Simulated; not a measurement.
# Cr2Sb4, a composed functional: a self-consistent calculation at fixed positions

Program: an electronic-structure code (development build), plane waves with its own PAW datasets. The cell is a known structure type with other elements put in, at an estimated volume. It was generated, and needn't be a real material.

## Input

Lengths are in Å, energies in eV and positions fractional. Keys for the starting density, mixing and convergence are left out.

```yaml
crystal:
  lattice:
    - [0.0, 3.510646, 0.0]
    - [4.822883, -1.755323, 0.0]
    - [-0.79848, 1.755323, -7.15675]
  atoms:
    - { symbol: Cr, position: [0.8452, 0.3922, 0.7018] }
    - { symbol: Cr, position: [0.1548, 0.6078, 0.2982] }
    - { symbol: Sb, position: [0.1665, 0.2568, 0.9688] }
    - { symbol: Sb, position: [0.8785, 0.7432, 0.0312] }
    - { symbol: Sb, position: [0.5933, 0.8021, 0.6067] }
    - { symbol: Sb, position: [0.3979, 0.1979, 0.3933] }
kpoints:
  mp_grid: { grid: [6, 4, 3], shift: [0.5, 0.0, 0.5] }
magnetization:
  spin_polarized: false
scf:
  occupations: { method: fermi_dirac, width: 0.0608 }
  lower_state_search: "off"
hamiltonian:
  pseudopotentials: { kind: paw }
  xc: { exchange: { rpw86: 0.75, pbe: 0.25 }, correlation: pbe }
basis:
  ecutwfc: 420
```

## Result

- Free energy: -32876.9622 eV per cell, -5479.4937 eV per atom (its zero depends on the PAW datasets)
- Energy extrapolated to zero smearing: -32876.9427 eV per cell
- Valence electrons: 88
- k-points at the start of the run: 36
- Spin: not polarised

Electrons near each atom are the smooth valence density's integral over a sphere (radii in Å: Cr 1.40, Sb 1.40). The spheres may overlap, only waves up to 11 Å⁻¹ are summed, and the values aren't ionic charges.

| Atom | Electrons |
|---|---|
| Cr 1 | 13.35 |
| Cr 2 | 13.35 |
| Sb 3 | 13.34 |
| Sb 4 | 13.34 |
| Sb 5 | 13.16 |
| Sb 6 | 13.16 |

Long-wave Fourier components of the smooth valence density, as the integral over the cell of the density times exp(-iG·r), in electrons:

| h k l | d, Å | Re | Im |
|---|---|---|---|
| 0 0 1 | 7.157 | -2.44 | 0.00 |
| 0 1 0 | 4.793 | -11.8 | 0.00 |
| 0 1 -1 | 4.204 | -6.05 | 0.00 |
| 0 1 1 | 3.793 | 3.42 | 0.00 |
| 0 0 2 | 3.578 | 6.02 | 0.00 |
| 1 0 0 | 3.240 | 7.31 | -2.06 |
| 1 -1 1 | 3.240 | 7.31 | -2.06 |
| 1 0 1 | 3.186 | 0.52 | -1.85 |
| 1 -1 0 | 3.186 | 0.52 | -1.85 |
| 0 1 -2 | 3.033 | -3.86 | 0.00 |
| 1 0 -1 | 2.762 | 35.0 | -0.59 |
| 1 -1 2 | 2.762 | 35.0 | -0.59 |
| 0 1 2 | 2.726 | 26.9 | 0.00 |
| 1 0 2 | 2.665 | 19.9 | -1.81 |

This state isn't known to be the ground state. Spin polarisation was switched off, and a magnetic state may lie much lower.
